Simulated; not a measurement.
# Ag2O2Se2La2, r2SCAN: a self-consistent calculation at fixed positions

Program: an electronic-structure code (development build), plane waves with its own PAW datasets. The cell is a known structure type with other elements put in, then strained and with its atoms displaced. It was generated, and needn't be a real material.

## Input

Lengths are in Å, energies in eV and positions fractional. Keys for the starting density, mixing and convergence are left out.

```yaml
crystal:
  lattice:
    - [4.070741, -0.005155, 0.044078]
    - [-0.005155, 4.073064, 0.036405]
    - [0.098377, 0.081251, 9.394913]
  atoms:
    - { symbol: Ag, position: [0.761072, 0.19636, 0.497778] }
    - { symbol: Ag, position: [0.218318, 0.724068, 0.493225] }
    - { symbol: O, position: [0.779135, 0.225724, 0.985661] }
    - { symbol: O, position: [0.201697, 0.766517, 0.994588] }
    - { symbol: Se, position: [0.23646, 0.214079, 0.666864] }
    - { symbol: Se, position: [0.777743, 0.775258, 0.303703] }
    - { symbol: La, position: [0.261099, 0.30419, 0.133283] }
    - { symbol: La, position: [0.782804, 0.785869, 0.875523] }
kpoints:
  mp_grid: { grid: [5, 5, 2], shift: [0.5, 0.0, 0.0] }
magnetization:
  spin_polarized: false
scf:
  occupations: { method: fermi_dirac }
  lower_state_search: "off"
hamiltonian:
  pseudopotentials: { kind: paw }
  xc: r2scan
basis:
  ecutwfc: 500
```

## Result

- Free energy: -39841.7067 eV per cell, -4980.2133 eV per atom (its zero depends on the PAW datasets)
- Energy extrapolated to zero smearing: -39841.7067 eV per cell
- Valence electrons: 104
- k-points at the start of the run: 26
- Spin: not polarised

Electrons near each atom are the smooth valence density's integral over a sphere (radii in Å: Ag 1.40, O 0.95, Se 1.40, La 1.40). The spheres may overlap, only waves up to 11 Å⁻¹ are summed, and the values aren't ionic charges.

| Atom | Electrons |
|---|---|
| Ag 1 | 18.24 |
| Ag 2 | 18.21 |
| O 3 | 5.79 |
| O 4 | 5.81 |
| Se 5 | 15.22 |
| Se 6 | 15.20 |
| La 7 | 8.19 |
| La 8 | 8.53 |

Long-wave Fourier components of the smooth valence density, as its integral over the cell times exp(-iG·r), in electrons:

| h k l | d, Å | Re | Im |
|---|---|---|---|
| 0 0 1 | 9.392 | -23.8 | -1.80 |
| 0 0 2 | 4.696 | 24.5 | -0.02 |
| 0 1 0 | 4.073 | 8.16 | 1.11 |
| 1 0 0 | 4.070 | 10.7 | 0.24 |
| 1 0 1 | 3.764 | 11.6 | 2.15 |
| 0 1 1 | 3.761 | 11.6 | 4.71 |
| 0 1 -1 | 3.713 | -18.6 | -1.12 |
| 1 0 -1 | 3.706 | -15.7 | 2.23 |
| 0 0 3 | 3.131 | -2.51 | 6.03 |
| 1 0 2 | 3.109 | -21.0 | -0.18 |
| 0 1 2 | 3.104 | -23.8 | -0.73 |
| 0 1 -2 | 3.050 | 25.1 | -3.42 |
| 1 0 -2 | 3.044 | 27.9 | -4.17 |
| 1 -1 0 | 2.883 | -3.40 | 3.54 |

This state isn't known to be the ground state.
